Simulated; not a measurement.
# Si8Se8Zr8, r2SCAN: a self-consistent calculation at fixed positions

Program: an electronic-structure code (development build), plane waves with its own PAW datasets. The cell is a slab in vacuum. It was generated, and needn't be a real material.

## Input

Lengths are in Å, energies in eV and positions fractional. Keys for the starting density, mixing and convergence are left out.

```yaml
crystal:
  lattice:
    - [9.212354, 0.0, 0.0]
    - [-0.007797, 3.664784, 0.0]
    - [0.0, 0.0, 24.553891]
  atoms:
    - { symbol: Si, position: [0.864771, 0.947793, 0.100041] }
    - { symbol: Si, position: [0.734075, 0.032155, 0.24592] }
    - { symbol: Si, position: [0.569959, 0.037352, 0.3727] }
    - { symbol: Si, position: [0.405708, 0.984751, 0.51113] }
    - { symbol: Si, position: [0.959202, 0.510586, 0.046902] }
    - { symbol: Si, position: [0.803551, 0.514192, 0.167805] }
    - { symbol: Si, position: [0.651934, 0.458422, 0.30711] }
    - { symbol: Si, position: [0.463376, 0.490187, 0.446249] }
    - { symbol: Se, position: [0.495346, 0.994747, 0.119932] }
    - { symbol: Se, position: [0.335116, 0.04365, 0.252414] }
    - { symbol: Se, position: [0.172613, 0.009991, 0.398673] }
    - { symbol: Se, position: [0.02429, 0.958787, 0.525115] }
    - { symbol: Se, position: [0.342834, 0.480072, 0.020481] }
    - { symbol: Se, position: [0.213471, 0.470788, 0.155016] }
    - { symbol: Se, position: [0.039226, 0.537321, 0.287401] }
    - { symbol: Se, position: [0.872731, 0.485093, 0.421496] }
    - { symbol: Zr, position: [0.178563, 0.052861, 0.063686] }
    - { symbol: Zr, position: [0.013126, 0.033292, 0.197697] }
    - { symbol: Zr, position: [0.838844, 0.981231, 0.34801] }
    - { symbol: Zr, position: [0.690061, 0.025009, 0.473401] }
    - { symbol: Zr, position: [0.673317, 0.507806, 0.063153] }
    - { symbol: Zr, position: [0.529379, 0.545988, 0.210253] }
    - { symbol: Zr, position: [0.35343, 0.506407, 0.344765] }
    - { symbol: Zr, position: [0.166284, 0.536881, 0.472869] }
kpoints:
  mp_grid: { grid: [2, 5, 1], shift: [0.5, 0.5, 0.0] }
magnetization:
  spin_polarized: false
scf:
  occupations: { method: fermi_dirac }
  lower_state_search: "off"
hamiltonian:
  pseudopotentials: { kind: paw }
  xc: r2scan
basis:
  ecutwfc: 500
```

## Result

- Free energy: -82516.0983 eV per cell, -3438.1708 eV per atom (its zero depends on the PAW datasets)
- Energy extrapolated to zero smearing: -82515.9926 eV per cell
- Valence electrons: 256
- k-points at the start of the run: 5
- Spin: not polarised

Electrons near each atom are the smooth valence density's integral over a sphere (radii in Å: Si 1.40, Se 1.40, Zr 1.40). The spheres may overlap, only waves up to 11 Å⁻¹ are summed, and the values aren't ionic charges.

| Atom | Electrons |
|---|---|
| Si 1 | 3.78 |
| Si 2 | 3.61 |
| Si 3 | 3.65 |
| Si 4 | 3.20 |
| Si 5 | 3.51 |
| Si 6 | 3.54 |
| Si 7 | 3.77 |
| Si 8 | 3.53 |
| Se 9 | 15.11 |
| Se 10 | 15.13 |
| Se 11 | 15.31 |
| Se 12 | 15.18 |
| Se 13 | 15.16 |
| Se 14 | 15.15 |
| Se 15 | 15.07 |
| Se 16 | 15.32 |
| Zr 17 | 10.03 |
| Zr 18 | 9.99 |
| Zr 19 | 10.23 |
| Zr 20 | 9.95 |
| Zr 21 | 10.00 |
| Zr 22 | 10.06 |
| Zr 23 | 9.97 |
| Zr 24 | 10.16 |

Long-wave Fourier components of the smooth valence density, as the integral over the cell of the density times exp(-iG·r), in electrons:

| h k l | d, Å | Re | Im |
|---|---|---|---|
| 0 0 1 | 24.554 | -21.1 | -145 |
| 0 0 2 | 12.277 | 21.4 | -4.29 |
| 1 0 0 | 9.212 | 15.2 | -35.7 |
| 1 0 1 | 8.625 | -56.6 | -14.5 |
| 1 0 -1 | 8.625 | -16.4 | -10.4 |
| 0 0 3 | 8.185 | -18.1 | -43.3 |
| 1 0 2 | 7.369 | -1.80 | 19.7 |
| 1 0 -2 | 7.369 | 18.1 | -17.9 |
| 0 0 4 | 6.138 | 13.5 | -3.83 |
| 1 0 3 | 6.119 | -1.46 | 1.07 |
| 1 0 -3 | 6.119 | -12.5 | -5.51 |
| 1 0 4 | 5.108 | 1.65 | -9.35 |
| 1 0 -4 | 5.108 | 7.70 | -12.9 |
| 0 0 5 | 4.911 | -4.34 | -20.0 |

This state isn't known to be the ground state.
